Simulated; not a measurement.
# B8Tb2, a composed functional: a self-consistent calculation at fixed positions

Program: an electronic-structure code (development build), plane waves with its own PAW datasets. The cell is a known structure type with other elements put in, then strained and with its atoms displaced. It was generated, and needn't be a real material.

## Input

Lengths are in Å, energies in eV and positions fractional. Keys for the starting density, mixing and convergence are left out.

```yaml
crystal:
  lattice:
    - [5.304608, 0.009176, 0.018428]
    - [0.009176, 5.34592, 0.018147]
    - [0.01235, 0.012162, 3.56618]
  atoms:
    - { symbol: B, position: [0.158831, 0.69375, 0.392419] }
    - { symbol: B, position: [0.308448, 0.185335, 0.456631] }
    - { symbol: B, position: [0.846143, 0.348409, 0.493894] }
    - { symbol: B, position: [0.685557, 0.821758, 0.517078] }
    - { symbol: B, position: [0.341307, 0.836358, 0.520009] }
    - { symbol: B, position: [0.120271, 0.378468, 0.464659] }
    - { symbol: B, position: [0.662203, 0.13767, 0.481519] }
    - { symbol: B, position: [0.85998, 0.649044, 0.494569] }
    - { symbol: Tb, position: [0.995222, 0.0066, 0.98065] }
    - { symbol: Tb, position: [0.500554, 0.480929, 0.982341] }
kpoints:
  mp_grid: { grid: [4, 4, 5], shift: [0.5, 0.0, 0.5] }
magnetization:
  spin_polarized: false
scf:
  occupations: { method: fermi_dirac }
  lower_state_search: "off"
hamiltonian:
  pseudopotentials: { kind: paw }
  xc: { exchange: { slater: 0.8, rpbe: 0.2 }, correlation: vwn5 }
basis:
  ecutwfc: 420
```

## Result

- Free energy: -20790.8118 eV per cell, -2079.0812 eV per atom (its zero depends on the PAW datasets)
- Energy extrapolated to zero smearing: -20790.1232 eV per cell
- Valence electrons: 62
- k-points at the start of the run: 40
- Spin: not polarised

Electrons near each atom are the smooth valence density's integral over a sphere (radii in Å: B 1.15, Tb 1.40). The spheres may overlap, only waves up to 11 Å⁻¹ are summed, and the values aren't ionic charges.

| Atom | Electrons |
|---|---|
| B 1 | 3.88 |
| B 2 | 3.38 |
| B 3 | 3.91 |
| B 4 | 3.74 |
| B 5 | 3.53 |
| B 6 | 3.88 |
| B 7 | 3.41 |
| B 8 | 3.98 |
| Tb 9 | 17.17 |
| Tb 10 | 17.08 |

Long-wave Fourier components of the smooth valence density, as the integral over the cell of the density times exp(-iG·r), in electrons:

| h k l | d, Å | Re | Im |
|---|---|---|---|
| 0 1 0 | 5.346 | -0.47 | -1.79 |
| 1 0 0 | 5.304 | 1.59 | 0.71 |
| 1 1 0 | 3.772 | 22.8 | 1.35 |
| 1 -1 0 | 3.759 | 22.5 | -0.59 |
| 0 0 1 | 3.566 | 12.2 | 1.07 |
| 0 1 1 | 2.976 | 0.47 | -1.49 |
| 1 0 1 | 2.969 | -2.12 | -0.72 |
| 0 1 -1 | 2.957 | 0.34 | -2.75 |
| 1 0 -1 | 2.950 | 0.30 | 0.48 |
| 0 2 0 | 2.673 | 16.4 | 2.10 |
| 2 0 0 | 2.652 | 16.8 | 0.55 |
| 1 1 1 | 2.604 | 23.7 | 3.73 |
| 1 -1 1 | 2.587 | 22.5 | 2.33 |
| 1 -1 -1 | 2.587 | 22.8 | -3.66 |

This state isn't known to be the ground state. Spin polarisation was switched off, and a magnetic state may lie much lower.
